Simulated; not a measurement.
# In2Zr4O8, a composed functional: a self-consistent calculation at fixed positions

Program: an electronic-structure code (development build), plane waves with its own PAW datasets. The cell is a known structure type with other elements put in, at an estimated volume. It was generated, and needn't be a real material.

## Input

Lengths are in Å, energies in eV and positions fractional. Keys for the starting density, mixing and convergence are left out.

```yaml
crystal:
  lattice:
    - [0.0, 4.477312, 4.477312]
    - [4.477312, 0.0, 4.477312]
    - [4.477312, 4.477312, 0.0]
  atoms:
    - { symbol: In, position: [0.0, 0.0, 0.0] }
    - { symbol: In, position: [0.25, 0.25, 0.25] }
    - { symbol: Zr, position: [0.625, 0.625, 0.625] }
    - { symbol: Zr, position: [0.125, 0.625, 0.625] }
    - { symbol: Zr, position: [0.625, 0.625, 0.125] }
    - { symbol: Zr, position: [0.625, 0.125, 0.625] }
    - { symbol: O, position: [0.3896, 0.3896, 0.3896] }
    - { symbol: O, position: [0.4188, 0.8604, 0.8604] }
    - { symbol: O, position: [0.3896, 0.3896, 0.8312] }
    - { symbol: O, position: [0.8604, 0.4188, 0.8604] }
    - { symbol: O, position: [0.8312, 0.3896, 0.3896] }
    - { symbol: O, position: [0.8604, 0.8604, 0.8604] }
    - { symbol: O, position: [0.3896, 0.8312, 0.3896] }
    - { symbol: O, position: [0.8604, 0.8604, 0.4188] }
kpoints:
  mp_grid: { grid: [4, 4, 4], shift: [0.0, 0.0, 0.0] }
magnetization:
  spin_polarized: false
scf:
  occupations: { method: fermi_dirac }
  lower_state_search: "off"
hamiltonian:
  pseudopotentials: { kind: paw }
  xc: { exchange: r2scan, correlation: pbesol }
basis:
  ecutwfc: 500
```

## Result

- Free energy: -32623.1914 eV per cell, -2330.2280 eV per atom (its zero depends on the PAW datasets)
- Energy extrapolated to zero smearing: -32623.1018 eV per cell
- Valence electrons: 122
- k-points at the start of the run: 8
- Spin: not polarised

Electrons near each atom are the smooth valence density's integral over a sphere (radii in Å: In 1.40, Zr 1.40, O 0.95). The spheres may overlap, only waves up to 11 Å⁻¹ are summed, and the values aren't ionic charges.

| Atom | Electrons |
|---|---|
| In 1 | 11.63 |
| In 2 | 11.63 |
| Zr 3 | 10.55 |
| Zr 4 | 10.55 |
| Zr 5 | 10.55 |
| Zr 6 | 10.55 |
| O 7 | 5.87 |
| O 8 | 5.87 |
| O 9 | 5.87 |
| O 10 | 5.87 |
| O 11 | 5.87 |
| O 12 | 5.87 |
| O 13 | 5.87 |
| O 14 | 5.87 |

Long-wave Fourier components of the smooth valence density, as its integral over the cell times exp(-iG·r), in electrons:

| h k l | d, Å | Re | Im |
|---|---|---|---|
| 0 0 1 | 5.170 | -6.55 | 6.55 |
| 0 1 0 | 5.170 | -6.55 | 6.55 |
| 1 0 0 | 5.170 | -6.55 | 6.55 |
| 1 1 1 | 5.170 | -6.55 | -6.55 |
| 0 1 -1 | 3.166 | 17.1 | 0.00 |
| 1 0 -1 | 3.166 | 17.1 | 0.00 |
| 1 1 2 | 3.166 | 17.1 | 0.00 |
| 1 -1 0 | 3.166 | 17.1 | 0.00 |
| 1 2 1 | 3.166 | 17.1 | 0.00 |
| 2 1 1 | 3.166 | 17.1 | 0.00 |
| 0 1 2 | 2.700 | 13.1 | 13.1 |
| 0 2 1 | 2.700 | 13.1 | 13.1 |
| 1 0 2 | 2.700 | 13.1 | 13.1 |
| 1 1 -1 | 2.700 | 13.1 | -13.1 |

This state isn't known to be the ground state.
